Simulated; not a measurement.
# K2NiMoO6, a composed functional: a self-consistent calculation at fixed positions

Program: an electronic-structure code (development build), plane waves with its own PAW datasets. The cell is a known structure type with other elements put in, at an estimated volume. It was generated, and needn't be a real material.

## Input

Lengths are in Å, energies in eV and positions fractional. Keys for the starting density, mixing and convergence are left out.

```yaml
crystal:
  lattice:
    - [0.0, 4.079298, 4.079298]
    - [4.079298, 0.0, 4.079298]
    - [4.079298, 4.079298, 0.0]
  atoms:
    - { symbol: K, position: [0.25, 0.25, 0.25] }
    - { symbol: K, position: [0.75, 0.75, 0.75] }
    - { symbol: Ni, position: [0.0, 0.0, 0.0] }
    - { symbol: Mo, position: [0.5, 0.5, 0.5] }
    - { symbol: O, position: [0.7395, 0.2605, 0.2605] }
    - { symbol: O, position: [0.2605, 0.7395, 0.2605] }
    - { symbol: O, position: [0.2605, 0.7395, 0.7395] }
    - { symbol: O, position: [0.7395, 0.2605, 0.7395] }
    - { symbol: O, position: [0.2605, 0.2605, 0.7395] }
    - { symbol: O, position: [0.7395, 0.7395, 0.2605] }
kpoints:
  mp_grid: { grid: [4, 4, 4], shift: [0.0, 0.0, 0.0] }
magnetization:
  spin_polarized: false
scf:
  occupations: { method: fermi_dirac }
  lower_state_search: "off"
hamiltonian:
  pseudopotentials: { kind: paw }
  xc: { exchange: r2scan, correlation: pbe }
basis:
  ecutwfc: 500
```

## Result

- Free energy: -17307.1863 eV per cell, -1730.7186 eV per atom (its zero depends on the PAW datasets)
- Energy extrapolated to zero smearing: -17307.0724 eV per cell
- Valence electrons: 86
- k-points at the start of the run: 8
- Spin: not polarised

Electrons near each atom are the smooth valence density's integral over a sphere (radii in Å: K 1.40, Ni 1.38, Mo 1.40, O 0.95). The spheres may overlap, only waves up to 11 Å⁻¹ are summed, and the values aren't ionic charges.

| Atom | Electrons |
|---|---|
| K 1 | 7.86 |
| K 2 | 7.86 |
| Ni 3 | 17.20 |
| Mo 4 | 13.25 |
| O 5 | 5.62 |
| O 6 | 5.62 |
| O 7 | 5.62 |
| O 8 | 5.62 |
| O 9 | 5.62 |
| O 10 | 5.62 |

Long-wave Fourier components of the smooth valence density, as its integral over the cell times exp(-iG·r), in electrons:

| h k l | d, Å | Re | Im |
|---|---|---|---|
| 0 0 1 | 4.710 | 3.08 | 0.00 |
| 0 1 0 | 4.710 | 3.08 | 0.00 |
| 1 0 0 | 4.710 | 3.08 | 0.00 |
| 1 1 1 | 4.710 | 3.08 | 0.00 |
| 0 1 1 | 4.079 | 22.2 | 0.00 |
| 1 0 1 | 4.079 | 22.2 | 0.00 |
| 1 1 0 | 4.079 | 22.2 | 0.00 |
| 0 1 -1 | 2.885 | 21.3 | 0.00 |
| 1 0 -1 | 2.885 | 21.3 | 0.00 |
| 1 1 2 | 2.885 | 21.3 | 0.00 |
| 1 2 1 | 2.885 | 21.3 | 0.00 |
| 1 -1 0 | 2.885 | 21.3 | 0.00 |
| 2 1 1 | 2.885 | 21.3 | 0.00 |
| 0 1 2 | 2.460 | 6.68 | 0.00 |

This state isn't known to be the ground state.
